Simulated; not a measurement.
# ScPd3SiRhH6O2, a composed functional: a self-consistent calculation at fixed positions

Program: an electronic-structure code (development build), plane waves with its own PAW datasets. The cell is a stack of two films. It was generated, and needn't be a real material.

## Input

Lengths are in Å, energies in eV and positions fractional. Keys for the starting density, mixing and convergence are left out.

```yaml
crystal:
  lattice:
    - [4.239988, 0.003991, -0.057997]
    - [0.009334, -4.317549, -0.030564]
    - [-0.125132, 0.065147, 9.219865]
  atoms:
    - { symbol: Sc, position: [0.751856, 0.122968, 0.308099] }
    - { symbol: Pd, position: [0.246674, 0.119456, 0.101293] }
    - { symbol: Pd, position: [0.74756, 0.61779, 0.105858] }
    - { symbol: Pd, position: [0.256129, 0.620823, 0.310878] }
    - { symbol: Si, position: [0.259973, 0.618181, 0.101951] }
    - { symbol: Rh, position: [0.962624, 0.294794, 0.902777] }
    - { symbol: H, position: [0.889662, 0.831019, 0.517956] }
    - { symbol: H, position: [0.82993, 0.563449, 0.788093] }
    - { symbol: O, position: [0.414251, 0.769039, 0.689912] }
    - { symbol: O, position: [0.305527, 0.630826, 0.613064] }
    - { symbol: H, position: [0.123514, 0.132494, 0.746651] }
    - { symbol: H, position: [0.589083, 0.257019, 0.561954] }
    - { symbol: H, position: [0.277919, 0.511945, 0.932025] }
    - { symbol: H, position: [0.649897, 0.088878, 0.878099] }
kpoints:
  mp_grid: { grid: [4, 4, 2], shift: [0.5, 0.0, 0.5] }
magnetization:
  spin_polarized: false
scf:
  occupations: { method: fermi_dirac }
  lower_state_search: "off"
hamiltonian:
  pseudopotentials: { kind: paw }
  xc: { exchange: b88, correlation: pbe }
basis:
  ecutwfc: 420
```

## Result

- Free energy: -31388.6412 eV per cell, -2242.0458 eV per atom (its zero depends on the PAW datasets)
- Energy extrapolated to zero smearing: -31388.5232 eV per cell
- Valence electrons: 104
- k-points at the start of the run: 16
- Spin: not polarised

Electrons near each atom are the smooth valence density's integral over a sphere (radii in Å: Sc 1.40, Pd 1.40, Si 1.40, Rh 1.40, H 0.66, O 0.95). The spheres may overlap, only waves up to 11 Å⁻¹ are summed, and the values aren't ionic charges.

| Atom | Electrons |
|---|---|
| Sc 1 | 9.36 |
| Pd 2 | 17.92 |
| Pd 3 | 17.86 |
| Pd 4 | 17.61 |
| Si 5 | 6.17 |
| Rh 6 | 16.83 |
| H 7 | 0.52 |
| H 8 | 0.61 |
| O 9 | 6.64 |
| O 10 | 6.64 |
| H 11 | 0.58 |
| H 12 | 0.50 |
| H 13 | 0.74 |
| H 14 | 0.66 |

Long-wave Fourier components of the smooth valence density, as its integral over the cell times exp(-iG·r), in electrons:

| h k l | d, Å | Re | Im |
|---|---|---|---|
| 0 0 1 | 9.217 | 26.6 | -26.3 |
| 0 0 2 | 4.608 | -6.26 | -9.55 |
| 0 1 0 | 4.317 | -12.9 | 0.58 |
| 1 0 0 | 4.239 | 6.76 | -11.5 |
| 0 1 -1 | 3.931 | -6.65 | -17.2 |
| 1 0 -1 | 3.892 | 16.2 | 3.43 |
| 0 1 1 | 3.889 | 5.34 | -13.6 |
| 1 0 1 | 3.812 | 9.04 | 9.44 |
| 0 1 -2 | 3.173 | -12.8 | -6.32 |
| 1 0 -2 | 3.163 | 10.7 | -8.77 |
| 0 1 2 | 3.129 | 15.0 | -11.2 |
| 1 0 2 | 3.078 | 0.77 | 18.5 |
| 0 0 3 | 3.072 | 8.50 | -1.89 |
| 1 1 0 | 3.026 | 2.89 | -15.4 |

This state isn't known to be the ground state.
